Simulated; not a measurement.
# In8Ru6Li, r2SCAN: a self-consistent calculation at fixed positions

Program: an electronic-structure code (development build), plane waves with its own PAW datasets. The system is an isolated atom, molecule or cluster in a periodic box.

## Input

Lengths are in Å, energies in eV and positions fractional. Keys for the starting density, mixing and convergence are left out.

```yaml
crystal:
  lattice:
    - [13.515008, 0.0, 0.0]
    - [0.0, 12.223612, 0.0]
    - [0.0, 0.0, 12.304013]
  atoms:
    - { symbol: In, position: [0.364932391, 0.544834492, 0.347875949] }
    - { symbol: In, position: [0.640660851, 0.652796126, 0.487886717] }
    - { symbol: Ru, position: [0.503431128, 0.687677359, 0.332581455] }
    - { symbol: In, position: [0.574165843, 0.305773111, 0.469070845] }
    - { symbol: Ru, position: [0.433885705, 0.348086554, 0.315100418] }
    - { symbol: In, position: [0.572857344, 0.491719215, 0.303775025] }
    - { symbol: Ru, position: [0.723444336, 0.457504984, 0.449377515] }
    - { symbol: In, position: [0.41554028, 0.513967564, 0.696224975] }
    - { symbol: Ru, position: [0.276555664, 0.548572435, 0.552506587] }
    - { symbol: In, position: [0.423539501, 0.694226889, 0.524988243] }
    - { symbol: Ru, position: [0.556856181, 0.66052741, 0.682395539] }
    - { symbol: In, position: [0.359995355, 0.357630202, 0.518554905] }
    - { symbol: Ru, position: [0.500878552, 0.312671282, 0.66255202] }
    - { symbol: In, position: [0.634877345, 0.470194274, 0.639178934] }
    - { symbol: Li, position: [0.500120099, 0.498118217, 0.496465609] }
kpoints:
  mp_grid: { grid: [1, 1, 1], shift: [0.0, 0.0, 0.0] }
magnetization:
  spin_polarized: false
scf:
  occupations: { method: fermi_dirac }
  lower_state_search: "off"
hamiltonian:
  pseudopotentials: { kind: paw }
  xc: r2scan
basis:
  ecutwfc: 500
```

## Result

- Free energy: -80421.0075 eV per cell, -5361.4005 eV per atom (its zero depends on the PAW datasets)
- Energy extrapolated to zero smearing: -80420.6003 eV per cell
- Valence electrons: 203
- k-points at the start of the run: 1
- Spin: not polarised

Electrons near each atom are the smooth valence density's integral over a sphere (radii in Å: In 1.40, Ru 1.40, Li 1.40). The spheres may overlap, only waves up to 11 Å⁻¹ are summed, and the values aren't ionic charges.

| Atom | Electrons |
|---|---|
| In 1 | 11.63 |
| In 2 | 11.59 |
| Ru 3 | 15.12 |
| In 4 | 11.59 |
| Ru 5 | 15.07 |
| In 6 | 11.64 |
| Ru 7 | 15.00 |
| In 8 | 11.59 |
| Ru 9 | 15.03 |
| In 10 | 11.61 |
| Ru 11 | 15.08 |
| In 12 | 11.60 |
| Ru 13 | 15.05 |
| In 14 | 11.65 |
| Li 15 | 3.28 |

Long-wave Fourier components of the smooth valence density, as its integral over the cell times exp(-iG·r), in electrons:

| h k l | d, Å | Re | Im |
|---|---|---|---|
| 1 0 0 | 13.515 | -145 | -1.36 |
| 0 0 1 | 12.304 | -134 | -0.80 |
| 0 1 0 | 12.224 | -134 | 3.10 |
| 1 0 1 | 9.098 | 87.3 | 0.72 |
| 1 0 -1 | 9.098 | 88.3 | -1.17 |
| 1 1 0 | 9.066 | 87.5 | -0.55 |
| 1 -1 0 | 9.066 | 89.0 | 3.54 |
| 0 1 1 | 8.672 | 86.5 | -0.81 |
| 0 1 -1 | 8.672 | 88.2 | -2.57 |
| 1 1 1 | 7.298 | -56.2 | -0.21 |
| 1 1 -1 | 7.298 | -49.5 | 1.81 |
| 1 -1 1 | 7.298 | -49.2 | -2.05 |
| 1 -1 -1 | 7.298 | -48.3 | 0.31 |
| 2 0 0 | 6.758 | 43.6 | 1.55 |

This state isn't known to be the ground state.
